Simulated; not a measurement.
# Ba2Pb2Ge2S8, a composed functional: a self-consistent calculation at fixed positions

Program: an electronic-structure code (development build), plane waves with its own PAW datasets. The cell is a known structure type with other elements put in, at an estimated volume. It was generated, and needn't be a real material.

## Input

Lengths are in Å, energies in eV and positions fractional. Keys for the starting density, mixing and convergence are left out.

```yaml
crystal:
  lattice:
    - [-10.921136, 0.0, 0.0]
    - [0.0, -5.352861, 3.243204]
    - [0.0, 5.352861, 3.243204]
  atoms:
    - { symbol: Ba, position: [0.0, 0.99968, 0.99968] }
    - { symbol: Ba, position: [0.5, 0.99968, 0.99968] }
    - { symbol: Pb, position: [0.75, 0.60214, 0.26426] }
    - { symbol: Pb, position: [0.25, 0.26426, 0.60214] }
    - { symbol: Ge, position: [0.75, 0.26324, 0.69656] }
    - { symbol: Ge, position: [0.25, 0.69656, 0.26324] }
    - { symbol: S, position: [0.41699, 0.92513, 0.46627] }
    - { symbol: S, position: [0.58301, 0.46627, 0.92513] }
    - { symbol: S, position: [0.08301, 0.92513, 0.46627] }
    - { symbol: S, position: [0.91699, 0.46627, 0.92513] }
    - { symbol: S, position: [0.75, 0.89248, 0.69392] }
    - { symbol: S, position: [0.25, 0.69392, 0.89248] }
    - { symbol: S, position: [0.75, 0.18434, 0.30746] }
    - { symbol: S, position: [0.25, 0.30746, 0.18434] }
kpoints:
  mp_grid: { grid: [2, 3, 3], shift: [0.0, 0.5, 0.5] }
magnetization:
  spin_polarized: false
scf:
  occupations: { method: fermi_dirac }
  lower_state_search: "off"
hamiltonian:
  pseudopotentials: { kind: paw }
  xc: { exchange: rpw86, correlation: pbe }
basis:
  ecutwfc: 420
```

## Result

- Free energy: -51986.3793 eV per cell, -3713.3128 eV per atom (its zero depends on the PAW datasets)
- Energy extrapolated to zero smearing: -51986.3744 eV per cell
- Valence electrons: 124
- k-points at the start of the run: 8
- Spin: not polarised

Electrons near each atom are the smooth valence density's integral over a sphere (radii in Å: Ba 1.40, Pb 1.40, Ge 1.40, S 1.32). The spheres may overlap, only waves up to 11 Å⁻¹ are summed, and the values aren't ionic charges.

| Atom | Electrons |
|---|---|
| Ba 1 | 7.33 |
| Ba 2 | 7.33 |
| Pb 3 | 12.12 |
| Pb 4 | 12.12 |
| Ge 5 | 13.15 |
| Ge 6 | 13.15 |
| S 7 | 5.35 |
| S 8 | 5.35 |
| S 9 | 5.35 |
| S 10 | 5.35 |
| S 11 | 5.44 |
| S 12 | 5.44 |
| S 13 | 5.35 |
| S 14 | 5.35 |

Long-wave Fourier components of the smooth valence density, as its integral over the cell times exp(-iG·r), in electrons:

| h k l | d, Å | Re | Im |
|---|---|---|---|
| 0 0 1 | 5.548 | 0.32 | -4.04 |
| 0 1 0 | 5.548 | 0.32 | -4.04 |
| 2 0 0 | 5.461 | -42.3 | 0.00 |
| 0 1 -1 | 5.353 | -28.7 | 0.00 |
| 1 0 1 | 4.946 | -10.1 | 4.65 |
| 1 0 -1 | 4.946 | 10.1 | 4.65 |
| 1 1 0 | 4.946 | 10.1 | -4.65 |
| 1 -1 0 | 4.946 | -10.1 | -4.65 |
| 1 1 -1 | 4.807 | 8.41 | 0.00 |
| 1 -1 1 | 4.807 | -8.41 | 0.00 |
| 2 0 1 | 3.892 | 20.6 | 6.27 |
| 2 0 -1 | 3.892 | 20.6 | -6.27 |
| 2 1 0 | 3.892 | 20.6 | 6.27 |
| 2 -1 0 | 3.892 | 20.6 | -6.27 |

This state isn't known to be the ground state.
